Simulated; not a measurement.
# Co2Cl2, r2SCAN: a self-consistent calculation at fixed positions

Program: an electronic-structure code (development build), plane waves with its own PAW datasets. The cell is a known structure type with other elements put in, at an estimated volume. It was generated, and needn't be a real material.

## Input

Lengths are in Å, energies in eV and positions fractional. Keys for the starting density, mixing and convergence are left out.

```yaml
crystal:
  lattice:
    - [1.95631776, 3.3884251, 0.0]
    - [-1.95630557, 3.3884251, 0.0]
    - [0.0, 0.0, 6.2684029]
  atoms:
    - { symbol: Co, position: [0.33333, 0.33334, 0.5] }
    - { symbol: Co, position: [0.66667, 0.66666, 0.0] }
    - { symbol: Cl, position: [0.66667, 0.66666, 0.37901] }
    - { symbol: Cl, position: [0.33333, 0.33334, 0.87901] }
kpoints:
  mp_grid: { grid: [5, 5, 3], shift: [0.0, 0.0, 0.5] }
magnetization:
  spin_polarized: false
scf:
  occupations: { method: fermi_dirac }
  lower_state_search: "off"
hamiltonian:
  pseudopotentials: { kind: paw }
  xc: r2scan
basis:
  ecutwfc: 500
```

## Result

- Free energy: -12428.0224 eV per cell, -3107.0056 eV per atom (its zero depends on the PAW datasets)
- Energy extrapolated to zero smearing: -12427.8372 eV per cell
- Valence electrons: 48
- k-points at the start of the run: 10
- Spin: not polarised

Electrons near each atom are the smooth valence density's integral over a sphere (radii in Å: Co 1.39, Cl 1.28). The spheres may overlap, only waves up to 11 Å⁻¹ are summed, and the values aren't ionic charges.

| Atom | Electrons |
|---|---|
| Co 1 | 16.29 |
| Co 2 | 16.29 |
| Cl 3 | 6.31 |
| Cl 4 | 6.31 |

Long-wave Fourier components of the smooth valence density, as its integral over the cell times exp(-iG·r), in electrons:

| h k l | d, Å | Re | Im |
|---|---|---|---|
| 0 1 0 | 3.388 | -17.3 | 0.00 |
| 1 0 0 | 3.388 | -17.3 | 0.00 |
| 1 1 0 | 3.388 | -17.3 | 0.00 |
| 0 0 2 | 3.134 | 26.1 | 7.30 |
| 0 1 1 | 2.981 | 4.09 | 17.5 |
| 0 1 -1 | 2.981 | -4.09 | 17.5 |
| 1 0 1 | 2.981 | 4.09 | 17.5 |
| 1 0 -1 | 2.981 | -4.09 | 17.5 |
| 1 1 1 | 2.981 | -4.09 | -17.5 |
| 1 1 -1 | 2.981 | 4.09 | -17.5 |
| 0 1 2 | 2.301 | -10.9 | -2.06 |
| 0 1 -2 | 2.301 | -10.9 | 2.06 |
| 1 0 2 | 2.301 | -10.9 | -2.06 |
| 1 0 -2 | 2.301 | -10.9 | 2.06 |

This state isn't known to be the ground state.
